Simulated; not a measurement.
# SO3, PBE: a self-consistent calculation at fixed positions

Program: an electronic-structure code (development build), plane waves with its own PAW datasets. The system is an isolated atom, molecule or cluster in a periodic box.

## Input

Lengths are in Å, energies in eV and positions fractional. Keys for the starting density, mixing and convergence are left out.

```yaml
crystal:
  lattice:
    - [10.477481, 0.0, 0.0]
    - [0.0, 10.477481, 0.0]
    - [0.0, 0.0, 10.477481]
  atoms:
    - { symbol: S, position: [0.5, 0.5, 0.5] }
    - { symbol: O, position: [0.633051424, 0.5, 0.5] }
    - { symbol: O, position: [0.433474288, 0.615225913, 0.5] }
    - { symbol: O, position: [0.433474288, 0.384774087, 0.5] }
kpoints:
  mp_grid: { grid: [1, 1, 1], shift: [0.0, 0.0, 0.0] }
magnetization:
  spin_polarized: false
scf:
  occupations: { method: gaussian, width: 0.1377 }
  lower_state_search: "off"
hamiltonian:
  pseudopotentials: { kind: paw }
  xc: pbe
basis:
  ecutwfc: 420
```

## Result

- Free energy: -2600.6501 eV per cell, -650.1625 eV per atom (its zero depends on the PAW datasets)
- Energy extrapolated to zero smearing: -2600.6501 eV per cell
- Valence electrons: 24
- k-points at the start of the run: 1
- Spin: not polarised

Electrons near each atom are the smooth valence density's integral over a sphere (radii in Å: S 1.32, O 0.95). The spheres may overlap, only waves up to 11 Å⁻¹ are summed, and the values aren't ionic charges.

| Atom | Electrons |
|---|---|
| S 1 | 10.02 |
| O 2 | 5.94 |
| O 3 | 5.94 |
| O 4 | 5.94 |

Long-wave Fourier components of the smooth valence density, as its integral over the cell times exp(-iG·r), in electrons:

| h k l | d, Å | Re | Im |
|---|---|---|---|
| 0 0 1 | 10.477 | -23.1 | 0.00 |
| 0 1 0 | 10.477 | -20.0 | 0.00 |
| 1 0 0 | 10.477 | -20.0 | -0.42 |
| 0 1 1 | 7.409 | 19.3 | 0.00 |
| 0 1 -1 | 7.409 | 19.3 | 0.00 |
| 1 0 1 | 7.409 | 19.3 | 0.41 |
| 1 0 -1 | 7.409 | 19.3 | 0.41 |
| 1 1 0 | 7.409 | 16.5 | -0.79 |
| 1 -1 0 | 7.409 | 16.5 | -0.79 |
| 1 1 1 | 6.049 | -15.9 | 0.76 |
| 1 1 -1 | 6.049 | -15.9 | 0.76 |
| 1 -1 1 | 6.049 | -15.9 | 0.76 |
| 1 -1 -1 | 6.049 | -15.9 | 0.76 |
| 0 0 2 | 5.239 | 20.8 | 0.00 |

This state isn't known to be the ground state.
